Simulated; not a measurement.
# O9NdTa2Sn2, a composed functional: a self-consistent calculation at fixed positions

Program: an electronic-structure code (development build), plane waves with its own PAW datasets. The cell is disordered. It was generated, and needn't be a real material.

## Input

Lengths are in Å, energies in eV and positions fractional. Keys for the starting density, mixing and convergence are left out.

```yaml
crystal:
  lattice:
    - [5.805905, -0.347413, -0.779813]
    - [1.25018, 5.293618, 0.253587]
    - [0.233864, -1.381377, 5.626527]
  atoms:
    - { symbol: O, position: [0.551229, 0.896826, 0.894548] }
    - { symbol: O, position: [0.46105, 0.695928, 0.149797] }
    - { symbol: Nd, position: [0.866571, 0.535568, 0.328905] }
    - { symbol: Ta, position: [0.171713, 0.987909, 0.370624] }
    - { symbol: Ta, position: [0.207042, 0.405424, 0.887458] }
    - { symbol: O, position: [0.89632, 0.863778, 0.059693] }
    - { symbol: O, position: [0.636571, 0.014143, 0.182789] }
    - { symbol: O, position: [0.257106, 0.711509, 0.653003] }
    - { symbol: O, position: [0.531202, 0.766321, 0.59728] }
    - { symbol: O, position: [0.868738, 0.779845, 0.757668] }
    - { symbol: O, position: [0.56033, 0.480205, 0.719477] }
    - { symbol: O, position: [0.9092, 0.166948, 0.968206] }
    - { symbol: Sn, position: [0.391362, 0.412775, 0.36356] }
    - { symbol: Sn, position: [0.708864, 0.088711, 0.567438] }
kpoints:
  mp_grid: { grid: [3, 4, 3], shift: [0.5, 0.0, 0.5] }
magnetization:
  spin_polarized: false
scf:
  occupations: { method: fermi_dirac }
  lower_state_search: standard
hamiltonian:
  pseudopotentials: { kind: paw }
  xc: { exchange: r2scan, correlation: pbe }
basis:
  ecutwfc: 500
```

## Result

- Free energy: -44389.7985 eV per cell, -3170.6999 eV per atom (its zero depends on the PAW datasets)
- Energy extrapolated to zero smearing: -44389.5776 eV per cell
- Valence electrons: 122
- k-points at the start of the run: 19
- Spin: not polarised

Electrons near each atom are the smooth valence density's integral over a sphere (radii in Å: O 0.95, Nd 1.40, Ta 1.40, Sn 1.40). The spheres may overlap, only waves up to 11 Å⁻¹ are summed, and the values aren't ionic charges.

| Atom | Electrons |
|---|---|
| O 1 | 5.39 |
| O 2 | 5.54 |
| Nd 3 | 11.57 |
| Ta 4 | 10.80 |
| Ta 5 | 10.57 |
| O 6 | 5.47 |
| O 7 | 5.53 |
| O 8 | 5.56 |
| O 9 | 5.62 |
| O 10 | 5.49 |
| O 11 | 5.60 |
| O 12 | 5.49 |
| Sn 13 | 12.53 |
| Sn 14 | 12.35 |

Long-wave Fourier components of the smooth valence density, as its integral over the cell times exp(-iG·r), in electrons:

| h k l | d, Å | Re | Im |
|---|---|---|---|
| 1 0 0 | 5.783 | -9.14 | 5.47 |
| 0 0 1 | 5.700 | -10.7 | -2.80 |
| 0 1 0 | 5.296 | 0.40 | 8.07 |
| 0 1 -1 | 4.252 | 5.41 | 0.32 |
| 1 1 0 | 4.242 | 2.44 | 12.2 |
| 1 0 -1 | 4.159 | 11.7 | 3.37 |
| 1 0 1 | 3.967 | 5.34 | -1.70 |
| 1 1 -1 | 3.717 | -3.50 | -0.51 |
| 1 -1 0 | 3.638 | 7.18 | 18.3 |
| 0 1 1 | 3.591 | -1.97 | 1.61 |
| 1 -1 1 | 3.193 | -7.85 | 9.94 |
| 1 1 1 | 3.157 | -14.0 | 1.09 |
| 1 -1 -1 | 2.955 | 13.6 | 14.0 |
| 2 0 0 | 2.892 | -2.52 | 4.92 |

This state isn't known to be the ground state.
